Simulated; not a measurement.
# Na2N4P2, a composed functional: a self-consistent calculation at fixed positions

Program: an electronic-structure code (development build), plane waves with its own PAW datasets. The cell is strained, with displaced atoms. It was generated, and needn't be a real material.

## Input

Lengths are in Å, energies in eV and positions fractional. Keys for the starting density, mixing and convergence are left out.

```yaml
crystal:
  lattice:
    - [-2.428184, 2.406525, 3.39925]
    - [2.397633, -2.400729, 3.373344]
    - [2.431723, 2.404268, -3.395119]
  atoms:
    - { symbol: Na, position: [0.501039, 0.514369, 0.003415] }
    - { symbol: Na, position: [0.23982, 0.745138, 0.483466] }
    - { symbol: "N", position: [0.374004, 0.252498, 0.373009] }
    - { symbol: "N", position: [0.7538, 0.132321, 0.137004] }
    - { symbol: "N", position: [0.883353, 0.004094, 0.637189] }
    - { symbol: "N", position: [0.997395, 0.612473, 0.883115] }
    - { symbol: P, position: [0.012888, 0.020417, 0.026652] }
    - { symbol: P, position: [0.745842, 0.245659, 0.48916] }
kpoints:
  mp_grid: { grid: [5, 5, 5], shift: [0.0, 0.0, 0.5] }
magnetization:
  spin_polarized: false
scf:
  occupations: { method: fermi_dirac }
  lower_state_search: "off"
hamiltonian:
  pseudopotentials: { kind: paw }
  xc:
    exchange: { pbe: { weight: 1.0, kappa: 0.733, mu: 0.1443 } }
    correlation: { pbe: { weight: 1.0, beta: 0.0796 } }
basis:
  ecutwfc: 420
```

## Result

- Free energy: -5949.6583 eV per cell, -743.7073 eV per atom (its zero depends on the PAW datasets)
- Energy extrapolated to zero smearing: -5949.6583 eV per cell
- Valence electrons: 48
- k-points at the start of the run: 63
- Spin: not polarised

Electrons near each atom are the smooth valence density's integral over a sphere (radii in Å: Na 1.40, N 1.02, P 1.39). The spheres may overlap, only waves up to 11 Å⁻¹ are summed, and the values aren't ionic charges.

| Atom | Electrons |
|---|---|
| Na 1 | 8.60 |
| Na 2 | 8.64 |
| N 3 | 5.57 |
| N 4 | 5.54 |
| N 5 | 5.42 |
| N 6 | 5.37 |
| P 7 | 8.32 |
| P 8 | 8.57 |

Long-wave Fourier components of the smooth valence density, as the integral over the cell of the density times exp(-iG·r), in electrons:

| h k l | d, Å | Re | Im |
|---|---|---|---|
| 1 0 -1 | 3.949 | -0.38 | 0.80 |
| 1 0 0 | 3.925 | -0.02 | -0.98 |
| 0 1 -1 | 3.919 | -1.50 | -0.26 |
| 0 1 0 | 3.915 | -1.34 | 0.62 |
| 0 0 1 | 3.411 | 0.19 | -1.52 |
| 1 -1 0 | 3.406 | -0.12 | 0.55 |
| 1 1 -1 | 3.386 | -0.70 | -0.56 |
| 1 -1 -1 | 2.415 | 8.04 | 0.12 |
| 2 0 -1 | 2.410 | 13.8 | -7.93 |
| 1 1 -2 | 2.409 | 13.0 | 7.12 |
| 1 -1 1 | 2.405 | 7.73 | 1.36 |
| 1 1 0 | 2.397 | 13.7 | 7.42 |
| 0 2 -1 | 2.392 | 14.0 | -9.94 |
| 1 0 -2 | 2.062 | -11.1 | -4.49 |

This state isn't known to be the ground state.
